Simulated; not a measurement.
# ZnWO6Sr2, a composed functional: a self-consistent calculation at fixed positions

Program: an electronic-structure code (development build), plane waves with its own PAW datasets. The cell matches entry 1541623 of the Crystallography Open Database, at 0.971 times its volume per atom.

## Input

Lengths are in Å, energies in eV and positions fractional. Keys for the starting density, mixing and convergence are left out.

```yaml
crystal:
  lattice:
    - [0.0, 3.939494, 3.939494]
    - [3.939494, 0.0, 3.939494]
    - [3.939494, 3.939494, 0.0]
  atoms:
    - { symbol: Zn, position: [0.5, 0.5, 0.5] }
    - { symbol: W, position: [0.0, 0.0, 0.0] }
    - { symbol: O, position: [0.725, 0.275, 0.275] }
    - { symbol: O, position: [0.275, 0.725, 0.275] }
    - { symbol: O, position: [0.275, 0.725, 0.725] }
    - { symbol: O, position: [0.725, 0.275, 0.725] }
    - { symbol: O, position: [0.275, 0.275, 0.725] }
    - { symbol: O, position: [0.725, 0.725, 0.275] }
    - { symbol: Sr, position: [0.25, 0.25, 0.25] }
    - { symbol: Sr, position: [0.75, 0.75, 0.75] }
kpoints:
  mp_grid: { grid: [4, 4, 4], shift: [0.0, 0.0, 0.0] }
magnetization:
  spin_polarized: false
scf:
  occupations: { method: fermi_dirac }
  lower_state_search: "off"
hamiltonian:
  pseudopotentials: { kind: paw }
  xc: { exchange: rpw86, correlation: pbe }
basis:
  ecutwfc: 420
```

## Result

- Free energy: -24411.1347 eV per cell, -2441.1135 eV per atom (its zero depends on the PAW datasets)
- Energy extrapolated to zero smearing: -24411.0850 eV per cell
- Valence electrons: 82
- k-points at the start of the run: 8
- Spin: not polarised

Electrons near each atom are the smooth valence density's integral over a sphere (radii in Å: Zn 1.40, W 1.40, O 0.95, Sr 1.40). The spheres may overlap, only waves up to 11 Å⁻¹ are summed, and the values aren't ionic charges.

| Atom | Electrons |
|---|---|
| Zn 1 | 14.64 |
| W 2 | 12.10 |
| O 3 | 5.71 |
| O 4 | 5.71 |
| O 5 | 5.71 |
| O 6 | 5.71 |
| O 7 | 5.71 |
| O 8 | 5.71 |
| Sr 9 | 8.05 |
| Sr 10 | 8.05 |

Long-wave Fourier components of the smooth valence density, as its integral over the cell times exp(-iG·r), in electrons:

| h k l | d, Å | Re | Im |
|---|---|---|---|
| 0 0 1 | 4.549 | -4.97 | 0.00 |
| 0 1 0 | 4.549 | -4.97 | 0.00 |
| 1 0 0 | 4.549 | -4.97 | 0.00 |
| 1 1 1 | 4.549 | -4.97 | 0.00 |
| 0 1 1 | 3.939 | 17.2 | 0.00 |
| 1 0 1 | 3.939 | 17.2 | 0.00 |
| 1 1 0 | 3.939 | 17.2 | 0.00 |
| 0 1 -1 | 2.786 | 15.2 | 0.00 |
| 1 0 -1 | 2.786 | 15.2 | 0.00 |
| 1 1 2 | 2.786 | 15.2 | 0.00 |
| 1 2 1 | 2.786 | 15.2 | 0.00 |
| 1 -1 0 | 2.786 | 15.2 | 0.00 |
| 2 1 1 | 2.786 | 15.2 | 0.00 |
| 0 1 2 | 2.376 | -0.99 | 0.00 |

This state isn't known to be the ground state.
